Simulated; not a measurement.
# Br4P6, r2SCAN0: a self-consistent calculation at fixed positions

Program: an electronic-structure code (development build), plane waves with its own PAW datasets. The cell is a known structure type with other elements put in, then strained and with its atoms displaced. It was generated, and needn't be a real material.

## Input

Lengths are in Å, energies in eV and positions fractional. Keys for the starting density, mixing and convergence are left out.

```yaml
crystal:
  lattice:
    - [-4.525939, -0.014722, 4.198221]
    - [4.491644, -0.040611, 4.161525]
    - [-0.036789, 6.741131, 4.134953]
  atoms:
    - { symbol: Br, position: [0.72388, 0.289825, 0.004181] }
    - { symbol: Br, position: [0.230224, 0.717174, 0.017196] }
    - { symbol: Br, position: [0.784164, 0.258408, 0.488628] }
    - { symbol: Br, position: [0.227329, 0.770791, 0.478944] }
    - { symbol: P, position: [0.124237, 0.137161, 0.137511] }
    - { symbol: P, position: [0.284399, 0.257048, 0.868382] }
    - { symbol: P, position: [0.859716, 0.879846, 0.852516] }
    - { symbol: P, position: [0.728474, 0.715859, 0.15119] }
    - { symbol: P, position: [0.875899, 0.836991, 0.295586] }
    - { symbol: P, position: [0.152835, 0.137514, 0.72602] }
kpoints:
  mp_grid: { grid: [2, 2, 2], shift: [0, 0, 0] }
magnetization:
  spin_polarized: false
scf:
  occupations: { method: fermi_dirac }
hamiltonian:
  pseudopotentials: { kind: paw }
  xc: r2scan0
basis:
  ecutwfc: 500
```

## Result

The hybrid ran on the mesh above. Its free energy and density were then corrected to a 3×3×3 mesh, by adding the change that an r2SCAN run showed between the two meshes.

- Free energy: -15713.1305 eV per cell, -1571.3131 eV per atom (its zero depends on the PAW datasets)
- Valence electrons: 58
- k-points at the start of the run: 8
- Spin: not polarised

Electrons near each atom are the smooth valence density's integral over a sphere (radii in Å: Br 1.40, P 1.39). The spheres may overlap, only waves up to 11 Å⁻¹ are summed, and the values aren't ionic charges.

| Atom | Electrons |
|---|---|
| Br 1 | 5.94 |
| Br 2 | 5.97 |
| Br 3 | 5.92 |
| Br 4 | 5.92 |
| P 5 | 5.17 |
| P 6 | 5.36 |
| P 7 | 4.85 |
| P 8 | 4.86 |
| P 9 | 4.92 |
| P 10 | 5.03 |

Long-wave Fourier components of the smooth valence density, as its integral over the cell times exp(-iG·r), in electrons:

| h k l | d, Å | Re | Im |
|---|---|---|---|
| 0 0 1 | 6.768 | 8.13 | -1.97 |
| 1 0 0 | 5.616 | 9.91 | -0.27 |
| 0 1 0 | 5.594 | 6.19 | -0.20 |
| 1 0 1 | 5.591 | 4.97 | -1.43 |
| 0 1 1 | 5.537 | 6.62 | 0.30 |
| 1 -1 0 | 4.509 | 0.14 | -3.20 |
| 1 1 1 | 4.179 | -3.67 | 0.13 |
| 1 -1 1 | 3.763 | 5.18 | 0.66 |
| 1 -1 -1 | 3.742 | 5.84 | -2.05 |
| 0 1 -1 | 3.653 | -5.99 | -1.74 |
| 1 0 -1 | 3.649 | -4.39 | 0.20 |
| 1 0 2 | 3.629 | -2.28 | 0.03 |
| 0 1 2 | 3.605 | -4.38 | 0.15 |
| 1 1 0 | 3.577 | 8.55 | -0.26 |

This state isn't known to be the ground state.
